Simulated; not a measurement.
# Ge, r2SCAN: a self-consistent calculation at fixed positions

Program: an electronic-structure code (development build), plane waves with its own PAW datasets. The system is an isolated atom, molecule or cluster in a periodic box.

## Input

Lengths are in Å, energies in eV and positions fractional. Keys for the starting density, mixing and convergence are left out.

```yaml
crystal:
  lattice:
    - [11.697677, 0.0, 0.0]
    - [0.0, 8.499751, 0.0]
    - [0.0, 0.0, 9.889957]
  atoms:
    - { symbol: Ge, position: [0.686539, 0.159841, 0.393069] }
kpoints:
  mp_grid: { grid: [1, 1, 1], shift: [0.0, 0.0, 0.0] }
magnetization:
  spin_polarized: false
scf:
  occupations: { method: fermi_dirac, width: 0.0145 }
  lower_state_search: "off"
hamiltonian:
  pseudopotentials: { kind: paw }
  xc: r2scan
basis:
  ecutwfc: 500
```

## Result

- Free energy: -4297.8509 eV per cell, -4297.8509 eV per atom (its zero depends on the PAW datasets)
- Energy extrapolated to zero smearing: -4297.8233 eV per cell
- Valence electrons: 14
- k-points at the start of the run: 1
- Spin: not polarised

Electrons near each atom are the smooth valence density's integral over a sphere (radii in Å: Ge 1.40). The spheres may overlap, only waves up to 11 Å⁻¹ are summed, and the values aren't ionic charges.

| Atom | Electrons |
|---|---|
| Ge 1 | 12.31 |

Long-wave Fourier components of the smooth valence density, as its integral over the cell times exp(-iG·r), in electrons:

| h k l | d, Å | Re | Im |
|---|---|---|---|
| 1 0 0 | 11.698 | -5.25 | 12.5 |
| 0 0 1 | 9.890 | -10.4 | -8.30 |
| 0 1 0 | 8.500 | 7.05 | -11.1 |
| 1 0 1 | 7.552 | 11.3 | -6.19 |
| 1 0 -1 | 7.552 | -3.48 | -12.4 |
| 1 1 0 | 6.876 | 7.25 | 10.5 |
| 1 -1 0 | 6.876 | -12.6 | 2.13 |
| 0 1 1 | 6.446 | -11.9 | 4.11 |
| 0 1 -1 | 6.446 | 1.32 | 12.5 |
| 2 0 0 | 5.849 | -8.59 | -8.81 |
| 1 1 1 | 5.646 | 0.81 | -12.2 |
| 1 1 -1 | 5.646 | -11.7 | -3.53 |
| 1 -1 1 | 5.646 | 10.7 | 5.91 |
| 1 -1 -1 | 5.646 | 8.16 | -9.10 |

This state isn't known to be the ground state.
